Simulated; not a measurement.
# PtNi, a composed functional: a self-consistent calculation at fixed positions

Program: an electronic-structure code (development build), plane waves with its own PAW datasets. The cell is a known structure type with other elements put in, then strained and with its atoms displaced. It was generated, and needn't be a real material.

## Input

Lengths are in Å, energies in eV and positions fractional. Keys for the starting density, mixing and convergence are left out.

```yaml
crystal:
  lattice:
    - [2.632892, 0.010805, -0.005177]
    - [0.010805, 2.647782, -0.005649]
    - [-0.007087, -0.007734, 3.627753]
  atoms:
    - { symbol: Pt, position: [0.491554, 0.521882, 0.518941] }
    - { symbol: Ni, position: [0.014395, 0.993352, 0.014384] }
kpoints:
  mp_grid: { grid: [7, 7, 5], shift: [0.0, 0.5, 0.0] }
magnetization:
  spin_polarized: false
scf:
  occupations: { method: fermi_dirac }
  lower_state_search: "off"
hamiltonian:
  pseudopotentials: { kind: paw }
  xc:
    exchange: { pbe: { weight: 1.0, kappa: 0.967, mu: 0.1861 } }
    correlation: pbesol
basis:
  ecutwfc: 420
```

## Result

- Free energy: -18321.8611 eV per cell, -9160.9306 eV per atom (its zero depends on the PAW datasets)
- Energy extrapolated to zero smearing: -18321.8013 eV per cell
- Valence electrons: 36
- k-points at the start of the run: 123
- Spin: not polarised

Electrons near each atom are the smooth valence density's integral over a sphere (radii in Å: Pt 1.40, Ni 1.38). The spheres may overlap, only waves up to 11 Å⁻¹ are summed, and the values aren't ionic charges.

| Atom | Electrons |
|---|---|
| Pt 1 | 17.28 |
| Ni 2 | 17.96 |

Long-wave Fourier components of the smooth valence density, as its integral over the cell times exp(-iG·r), in electrons:

| h k l | d, Å | Re | Im |
|---|---|---|---|
| 0 0 1 | 3.628 | 2.18 | 0.17 |
| 0 1 0 | 2.648 | 3.30 | 1.84 |
| 1 0 0 | 2.633 | 3.18 | -1.66 |
| 0 1 -1 | 2.143 | 18.1 | 1.32 |
| 1 0 -1 | 2.135 | 18.0 | 1.21 |
| 0 1 1 | 2.134 | 17.8 | -2.33 |
| 1 0 1 | 2.127 | 17.8 | -2.44 |
| 1 1 0 | 1.875 | 15.5 | -0.96 |
| 1 -1 0 | 1.859 | 15.2 | -0.24 |
| 0 0 2 | 1.814 | 14.6 | -2.97 |
| 1 1 -1 | 1.669 | 4.43 | 0.22 |
| 1 1 1 | 1.661 | 4.44 | -0.34 |
| 1 -1 1 | 1.655 | 4.23 | -2.24 |
| 1 -1 -1 | 1.655 | 4.64 | -1.68 |

This state isn't known to be the ground state.
